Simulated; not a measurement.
# Tm2Si4Ru4, a composed functional +U: a self-consistent calculation at fixed positions

Program: an electronic-structure code (development build), plane waves with its own PAW datasets. The cell is strained, with displaced atoms. It was generated, and needn't be a real material.

## Input

Lengths are in Å, energies in eV and positions fractional. Keys for the starting density, mixing and convergence are left out.

```yaml
crystal:
  lattice:
    - [-1.905476, 1.950545, 4.771344]
    - [3.914238, 0.029024, 0.032489]
    - [1.963525, 6.185088, -4.891831]
  atoms:
    - { symbol: Tm, position: [0.00931, 0.004815, 0.017335] }
    - { symbol: Tm, position: [0.498025, 0.990726, 0.503846] }
    - { symbol: Si, position: [0.039658, 0.335693, 0.32092] }
    - { symbol: Si, position: [0.548381, 0.37868, 0.821899] }
    - { symbol: Si, position: [0.458422, 0.623964, 0.197036] }
    - { symbol: Si, position: [0.94697, 0.647964, 0.693004] }
    - { symbol: Ru, position: [0.136126, 0.25885, 0.631214] }
    - { symbol: Ru, position: [0.621211, 0.226869, 0.137322] }
    - { symbol: Ru, position: [0.368826, 0.749476, 0.876928] }
    - { symbol: Ru, position: [0.859073, 0.756834, 0.378962] }
kpoints:
  mp_grid: { grid: [4, 5, 3], shift: [0.5, 0.0, 0.0] }
magnetization:
  spin_polarized: false
scf:
  occupations: { method: fermi_dirac }
hamiltonian:
  pseudopotentials: { kind: paw }
  xc: { exchange: r2scan, correlation: pbe }
  hubbard:
    projectors: all-electron-ortho-atomic
    sites:
      - { species: Ru, l: d, u_eff: 1.98 }
      - { species: Tm, l: f, u_eff: 5.48 }
basis:
  ecutwfc: 500
```

## Result

- Free energy: -51953.3511 eV per cell, -5195.3351 eV per atom (its zero depends on the PAW datasets)
- Energy extrapolated to zero smearing: -51953.2091 eV per cell
- Valence electrons: 126
- k-points at the start of the run: 30
- Spin: not polarised

Electrons near each atom are the smooth valence density's integral over a sphere (radii in Å: Tm 1.40, Si 1.40, Ru 1.40). The spheres may overlap, only waves up to 11 Å⁻¹ are summed, and the values aren't ionic charges.

| Atom | Electrons |
|---|---|
| Tm 1 | 20.78 |
| Tm 2 | 20.80 |
| Si 3 | 4.44 |
| Si 4 | 4.38 |
| Si 5 | 4.53 |
| Si 6 | 4.27 |
| Ru 7 | 15.80 |
| Ru 8 | 15.90 |
| Ru 9 | 15.82 |
| Ru 10 | 15.94 |

Eigenvalues of the Hubbard occupation matrices (for one spin):

- Tm 1 4f: 0.18 1.00 1.00 1.00 1.00 1.00 1.00
- Tm 2 4f: 0.17 1.00 1.00 1.00 1.00 1.00 1.00
- Ru 7 4d: 0.66 0.78 0.78 0.78 0.83
- Ru 8 4d: 0.66 0.77 0.78 0.79 0.84
- Ru 9 4d: 0.66 0.77 0.78 0.79 0.83
- Ru 10 4d: 0.66 0.77 0.78 0.80 0.84

Long-wave Fourier components of the smooth valence density, as the integral over the cell of the density times exp(-iG·r), in electrons:

| h k l | d, Å | Re | Im |
|---|---|---|---|
| 0 0 1 | 7.572 | -0.74 | -2.08 |
| 1 0 0 | 4.969 | -1.58 | -1.40 |
| 1 0 -1 | 4.816 | -14.9 | -1.62 |
| 0 0 2 | 3.786 | 27.8 | -3.98 |
| 1 0 1 | 3.707 | 33.3 | -3.00 |
| 0 1 0 | 3.647 | 31.8 | 0.54 |
| 1 -1 -1 | 3.605 | 27.2 | 0.68 |
| 1 0 -2 | 3.522 | 1.93 | 1.12 |
| 0 1 1 | 3.490 | 0.03 | -4.79 |
| 1 -1 0 | 3.433 | 0.66 | 2.09 |
| 0 1 -1 | 3.113 | 1.43 | 2.19 |
| 1 -1 -2 | 3.102 | 0.43 | 1.83 |
| 0 1 2 | 2.841 | -3.33 | -1.52 |
| 1 -1 1 | 2.799 | -2.81 | -2.35 |

This state isn't known to be the ground state. Spin polarisation was switched off, and a magnetic state may lie much lower.
